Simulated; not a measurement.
# LuB2Co3, BLYP: a self-consistent calculation at fixed positions

Program: an electronic-structure code (development build), plane waves with its own PAW datasets. The cell is a known structure type with other elements put in, then strained and with its atoms displaced. It was generated, and needn't be a real material.

## Input

Lengths are in Å, energies in eV and positions fractional. Keys for the starting density, mixing and convergence are left out.

```yaml
crystal:
  lattice:
    - [2.50315, 4.337197, 0.000489]
    - [-2.505973, 4.338827, 0.007176]
    - [-0.00404, 0.002673, 3.017738]
  atoms:
    - { symbol: Lu, position: [0.993583, 0.989196, 0.00241] }
    - { symbol: B, position: [0.347409, 0.315226, 0.002374] }
    - { symbol: B, position: [0.653184, 0.661935, 0.027607] }
    - { symbol: Co, position: [0.48043, 0.504401, 0.498303] }
    - { symbol: Co, position: [0.511302, 0.993646, 0.511529] }
    - { symbol: Co, position: [0.01803, 0.476802, 0.523931] }
kpoints:
  mp_grid: { grid: [4, 4, 6], shift: [0.0, 0.5, 0.5] }
magnetization:
  spin_polarized: false
scf:
  occupations: { method: fermi_dirac }
  lower_state_search: "off"
hamiltonian:
  pseudopotentials: { kind: paw }
  xc: blyp
basis:
  ecutwfc: 420
```

## Result

- Free energy: -30473.8391 eV per cell, -5078.9732 eV per atom (its zero depends on the PAW datasets)
- Energy extrapolated to zero smearing: -30473.7776 eV per cell
- Valence electrons: 82
- k-points at the start of the run: 48
- Spin: not polarised

Electrons near each atom are the smooth valence density's integral over a sphere (radii in Å: Lu 1.40, B 1.15, Co 1.39). The spheres may overlap, only waves up to 11 Å⁻¹ are summed, and the values aren't ionic charges.

| Atom | Electrons |
|---|---|
| Lu 1 | 22.98 |
| B 2 | 3.09 |
| B 3 | 2.98 |
| Co 4 | 17.43 |
| Co 5 | 17.43 |
| Co 6 | 17.28 |

Long-wave Fourier components of the smooth valence density, as its integral over the cell times exp(-iG·r), in electrons:

| h k l | d, Å | Re | Im |
|---|---|---|---|
| 0 1 0 | 4.339 | 4.01 | 0.11 |
| 1 1 0 | 4.338 | 3.74 | 3.46 |
| 1 0 0 | 4.337 | 3.47 | -1.59 |
| 0 0 1 | 3.018 | -17.8 | 2.15 |
| 1 2 0 | 2.505 | 5.37 | 4.11 |
| 1 -1 0 | 2.505 | 6.08 | 5.33 |
| 2 1 0 | 2.504 | 5.84 | -0.30 |
| 0 1 1 | 2.481 | 25.7 | 0.93 |
| 1 1 1 | 2.479 | 25.2 | -2.28 |
| 1 0 -1 | 2.479 | 25.1 | 1.56 |
| 1 0 1 | 2.475 | 25.6 | 3.34 |
| 1 1 -1 | 2.475 | 25.4 | 3.32 |
| 0 1 -1 | 2.474 | 24.9 | 2.66 |
| 0 2 0 | 2.170 | 42.8 | 4.93 |

This state isn't known to be the ground state.
